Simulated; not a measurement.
# Se4Ce2Rb2, r2SCAN +U: a self-consistent calculation at fixed positions

Program: an electronic-structure code (development build), plane waves with its own PAW datasets. The cell matches entry 4318770 of the Crystallography Open Database, at 0.983 times its volume per atom.

## Input

Lengths are in Å, energies in eV and positions fractional. Keys for the starting density, mixing and convergence are left out.

```yaml
crystal:
  lattice:
    - [0.0, 2.51829459, 15.67910296]
    - [-2.1809147, -1.25915724, 15.67910296]
    - [2.1809147, -1.25915724, 15.67910296]
  atoms:
    - { symbol: Se, position: [0.11725, 0.11725, 0.11725] }
    - { symbol: Se, position: [0.61725, 0.61725, 0.61725] }
    - { symbol: Se, position: [0.38275, 0.38275, 0.38275] }
    - { symbol: Se, position: [0.88275, 0.88275, 0.88275] }
    - { symbol: Ce, position: [0.25, 0.25, 0.25] }
    - { symbol: Ce, position: [0.75, 0.75, 0.75] }
    - { symbol: Rb, position: [0.0, 0.0, 0.0] }
    - { symbol: Rb, position: [0.5, 0.5, 0.5] }
kpoints:
  mp_grid: { grid: [5, 5, 5], shift: [0.5, 0.5, 0.5] }
magnetization:
  spin_polarized: true
scf:
  occupations: { method: fermi_dirac }
hamiltonian:
  pseudopotentials: { kind: paw }
  xc: r2scan
  hubbard:
    projectors: all-electron-ortho-atomic
    sites: [{ species: Ce, l: f, u_eff: 7.36 }]
basis:
  ecutwfc: 500
```

## Result

- Free energy: -41663.1007 eV per cell, -5207.8876 eV per atom (its zero depends on the PAW datasets)
- Energy extrapolated to zero smearing: -41663.1007 eV per cell
- Valence electrons: 106
- k-points at the start of the run: 19
- Spin: collinear
- Total spin moment of the cell: about 2.0 μB

Electrons near each atom are the smooth valence density's integral over a sphere (radii in Å: Se 1.40, Ce 1.40, Rb 1.40). The spheres may overlap, only waves up to 11 Å⁻¹ are summed, and the values aren't ionic charges. The spin moments are the program's own, from other spheres that don't overlap.

| Atom | Electrons | Spin moment, μB |
|---|---|---|
| Se 1 | 15.15 | -0.01 |
| Se 2 | 15.15 | -0.01 |
| Se 3 | 15.15 | -0.01 |
| Se 4 | 15.15 | -0.01 |
| Ce 5 | 9.18 | 0.99 |
| Ce 6 | 9.18 | 0.99 |
| Rb 7 | 7.47 | 0.00 |
| Rb 8 | 7.47 | 0.00 |

Long-wave Fourier components of the smooth valence density, as its integral over the cell times exp(-iG·r), in electrons:

| h k l | d, Å | Re | Im |
|---|---|---|---|
| 2 2 2 | 7.840 | -22.1 | 0.00 |
| 4 4 4 | 3.920 | -18.6 | 0.00 |
| 1 0 1 | 3.730 | 3.22 | 0.00 |
| 1 1 0 | 3.730 | 3.22 | 0.00 |
| 0 1 1 | 3.730 | 3.22 | 0.00 |
| 1 1 2 | 3.596 | -26.0 | 0.00 |
| 1 2 1 | 3.596 | -26.0 | 0.00 |
| 2 1 1 | 3.596 | -26.0 | 0.00 |
| 3 3 2 | 3.178 | 61.1 | 0.00 |
| 3 2 3 | 3.178 | 61.1 | 0.00 |
| 2 3 3 | 3.178 | 61.1 | 0.00 |
| 3 3 4 | 2.945 | 19.6 | 0.00 |
| 3 4 3 | 2.945 | 19.6 | 0.00 |
| 4 3 3 | 2.945 | 19.6 | 0.00 |

This state isn't known to be the ground state. An open f shell has many self-consistent states, and a run often ends in a higher one.
